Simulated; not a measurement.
# Bi2O2Br2, PBE: a self-consistent calculation at fixed positions

Program: an electronic-structure code (development build), plane waves with its own PAW datasets. The cell is strained, with displaced atoms. It was generated, and needn't be a real material.

## Input

Lengths are in Å, energies in eV and positions fractional. Keys for the starting density, mixing and convergence are left out.

```yaml
crystal:
  lattice:
    - [3.896746, 0.028767, 0.087452]
    - [0.028767, 4.032275, 0.06594]
    - [0.180928, 0.136422, 8.173943]
  atoms:
    - { symbol: Bi, position: [0.000444, 0.542444, 0.167353] }
    - { symbol: Bi, position: [0.498889, 0.987613, 0.863486] }
    - { symbol: O, position: [0.059522, 0.974428, 0.029404] }
    - { symbol: O, position: [0.516022, 0.464252, 0.988645] }
    - { symbol: Br, position: [0.000787, 0.523758, 0.648834] }
    - { symbol: Br, position: [0.503788, 0.031256, 0.348318] }
kpoints:
  mp_grid: { grid: [5, 5, 3], shift: [0.0, 0.5, 0.5] }
magnetization:
  spin_polarized: false
scf:
  occupations: { method: fermi_dirac }
  lower_state_search: "off"
hamiltonian:
  pseudopotentials: { kind: paw }
  xc: pbe
basis:
  ecutwfc: 420
```

## Result

- Free energy: -31495.2872 eV per cell, -5249.2145 eV per atom (its zero depends on the PAW datasets)
- Energy extrapolated to zero smearing: -31495.2872 eV per cell
- Valence electrons: 56
- k-points at the start of the run: 38
- Spin: not polarised

Electrons near each atom are the smooth valence density's integral over a sphere (radii in Å: Bi 1.40, O 0.95, Br 1.40). The spheres may overlap, only waves up to 11 Å⁻¹ are summed, and the values aren't ionic charges.

| Atom | Electrons |
|---|---|
| Bi 1 | 12.66 |
| Bi 2 | 12.67 |
| O 3 | 5.72 |
| O 4 | 5.64 |
| Br 5 | 6.04 |
| Br 6 | 6.06 |

Long-wave Fourier components of the smooth valence density, as its integral over the cell times exp(-iG·r), in electrons:

| h k l | d, Å | Re | Im |
|---|---|---|---|
| 0 0 1 | 8.165 | 19.5 | -2.17 |
| 0 0 2 | 4.082 | 0.56 | 0.06 |
| 0 1 0 | 4.030 | 0.32 | 2.85 |
| 1 0 0 | 3.894 | -0.32 | -1.33 |
| 0 1 1 | 3.662 | 2.34 | 8.80 |
| 1 0 1 | 3.576 | -2.18 | -11.3 |
| 0 1 -1 | 3.568 | 0.98 | -5.88 |
| 1 0 -1 | 3.456 | -1.57 | 8.47 |
| 0 1 2 | 2.916 | 4.70 | 15.3 |
| 1 0 2 | 2.882 | -3.85 | -22.1 |
| 0 1 -2 | 2.822 | 0.01 | -17.2 |
| 1 1 0 | 2.819 | -10.8 | 1.87 |
| 1 -1 0 | 2.782 | -11.3 | -5.65 |
| 1 0 -2 | 2.757 | -2.29 | 18.7 |

This state isn't known to be the ground state.
